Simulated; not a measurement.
# Nb2S4Sn2, PBE with spin-orbit coupling: a self-consistent calculation at fixed positions

Program: an electronic-structure code (development build), plane waves with its own PAW datasets. The cell is a known structure type with other elements put in, at an estimated volume. It was generated, and needn't be a real material.

## Input

Lengths are in Å, energies in eV and positions fractional. Keys for the starting density, mixing and convergence are left out.

```yaml
crystal:
  lattice:
    - [1.62834374, 2.82037283, 0.0]
    - [-1.62834374, 2.82037283, 0.0]
    - [0.0, 0.0, 17.18204159]
  atoms:
    - { symbol: Nb, position: [0.3333, 0.3334, 0.25], spin: 1, spin_axis: [0.0, 0.0, 1.0] }
    - { symbol: Nb, position: [0.6666, 0.6667, 0.75], spin: 1, spin_axis: [0.0, 0.0, 1.0] }
    - { symbol: S, position: [0.0, 0.0, 0.16] }
    - { symbol: S, position: [0.0, 0.0, 0.66] }
    - { symbol: S, position: [0.0, 0.0, 0.34] }
    - { symbol: S, position: [0.0, 0.0, 0.84] }
    - { symbol: Sn, position: [0.0, 0.0, 0.0] }
    - { symbol: Sn, position: [0.0, 0.0, 0.5] }
kpoints:
  mp_grid: { grid: [6, 6, 1], shift: [0.0, 0.0, 0.0] }
magnetization:
  noncollinear: true
  spin_orbit: true
scf:
  occupations: { method: fermi_dirac }
hamiltonian:
  pseudopotentials: { kind: paw_fr }
  xc: pbe
basis:
  ecutwfc: 420
```

## Result

- Free energy: -24774.5696 eV per cell, -3096.8212 eV per atom (its zero depends on the PAW datasets)
- Energy extrapolated to zero smearing: -24774.5299 eV per cell
- Valence electrons: 78
- k-points at the start of the run: 21
- Spin: spinor wavefunctions, with every site's spin moment under 0.01 μB

Electrons near each atom are the smooth valence density's integral over a sphere (radii in Å: Nb 1.40, S 1.32, Sn 1.40). The spheres may overlap, only waves up to 11 Å⁻¹ are summed, and the values aren't ionic charges.

| Atom | Electrons |
|---|---|
| Nb 1 | 11.68 |
| Nb 2 | 11.68 |
| S 3 | 5.58 |
| S 4 | 5.58 |
| S 5 | 5.58 |
| S 6 | 5.58 |
| Sn 7 | 12.14 |
| Sn 8 | 12.14 |

Long-wave Fourier components of the smooth valence density, as its integral over the cell times exp(-iG·r), in electrons:

| h k l | d, Å | Re | Im |
|---|---|---|---|
| 0 0 2 | 8.591 | -7.24 | 0.00 |
| 0 0 4 | 4.295 | 28.9 | 0.00 |
| 0 0 6 | 2.864 | 12.4 | 0.00 |
| 0 1 0 | 2.820 | 18.4 | 0.00 |
| 1 0 0 | 2.820 | 18.4 | 0.00 |
| 1 1 0 | 2.820 | 18.4 | 0.00 |
| 0 1 1 | 2.783 | -10.8 | 0.00 |
| 0 1 -1 | 2.783 | 10.8 | 0.00 |
| 1 0 1 | 2.783 | -10.8 | 0.00 |
| 1 0 -1 | 2.783 | 10.8 | 0.00 |
| 1 1 1 | 2.783 | 10.8 | 0.00 |
| 1 1 -1 | 2.783 | -10.8 | 0.00 |
| 0 1 2 | 2.680 | 16.9 | 0.00 |
| 0 1 -2 | 2.680 | 16.9 | 0.00 |

This state isn't known to be the ground state.
